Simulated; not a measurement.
# K2NaTlBr6, ωPBEh: a self-consistent calculation at fixed positions

Program: an electronic-structure code (development build), plane waves with its own PAW datasets. The cell is a known structure type with other elements put in, at an estimated volume. It was generated, and needn't be a real material.

## Input

Lengths are in Å, energies in eV and positions fractional. Keys for the starting density, mixing and convergence are left out.

```yaml
crystal:
  lattice:
    - [0.0, 4.935582, 4.935582]
    - [4.935582, 0.0, 4.935582]
    - [4.935582, 4.935582, 0.0]
  atoms:
    - { symbol: K, position: [0.25, 0.25, 0.25] }
    - { symbol: K, position: [0.75, 0.75, 0.75] }
    - { symbol: Na, position: [0.5, 0.5, 0.5] }
    - { symbol: Tl, position: [0.0, 0.0, 0.0] }
    - { symbol: Br, position: [0.7775, 0.2225, 0.2225] }
    - { symbol: Br, position: [0.2225, 0.7775, 0.2225] }
    - { symbol: Br, position: [0.2225, 0.7775, 0.7775] }
    - { symbol: Br, position: [0.7775, 0.2225, 0.7775] }
    - { symbol: Br, position: [0.2225, 0.2225, 0.7775] }
    - { symbol: Br, position: [0.7775, 0.7775, 0.2225] }
kpoints:
  mp_grid: { grid: [2, 2, 2], shift: [0, 0, 0] }
magnetization:
  spin_polarized: false
scf:
  occupations: { method: fermi_dirac }
hamiltonian:
  pseudopotentials: { kind: paw }
  xc: wpbeh
basis:
  ecutwfc: 420
```

## Result

The hybrid ran on the mesh above. Its free energy and density were then corrected to a 3×3×3 mesh, by adding the change that a PBE run showed between the two meshes.

- Free energy: -32707.0759 eV per cell, -3270.7076 eV per atom (its zero depends on the PAW datasets)
- Valence electrons: 82
- k-points at the start of the run: 3
- Spin: not polarised

Electrons near each atom are the smooth valence density's integral over a sphere (radii in Å: K 1.40, Na 1.40, Tl 1.40, Br 1.40). The spheres may overlap, only waves up to 11 Å⁻¹ are summed, and the values aren't ionic charges.

| Atom | Electrons |
|---|---|
| K 1 | 7.81 |
| K 2 | 7.81 |
| Na 3 | 8.44 |
| Tl 4 | 13.05 |
| Br 5 | 6.56 |
| Br 6 | 6.56 |
| Br 7 | 6.56 |
| Br 8 | 6.56 |
| Br 9 | 6.56 |
| Br 10 | 6.56 |

Long-wave Fourier components of the smooth valence density, as its integral over the cell times exp(-iG·r), in electrons:

| h k l | d, Å | Re | Im |
|---|---|---|---|
| 0 0 1 | 5.699 | 8.16 | 0.00 |
| 0 1 0 | 5.699 | 8.16 | 0.00 |
| 1 0 0 | 5.699 | 8.16 | 0.00 |
| 1 1 1 | 5.699 | 8.16 | 0.00 |
| 0 1 1 | 4.936 | 14.7 | 0.00 |
| 1 0 1 | 4.936 | 14.7 | 0.00 |
| 1 1 0 | 4.936 | 14.7 | 0.00 |
| 0 1 -1 | 3.490 | 19.7 | 0.00 |
| 1 0 -1 | 3.490 | 19.7 | 0.00 |
| 1 1 2 | 3.490 | 19.7 | 0.00 |
| 1 2 1 | 3.490 | 19.7 | 0.00 |
| 1 -1 0 | 3.490 | 19.7 | 0.00 |
| 2 1 1 | 3.490 | 19.7 | 0.00 |
| 0 1 2 | 2.976 | -0.67 | 0.00 |

This state isn't known to be the ground state.
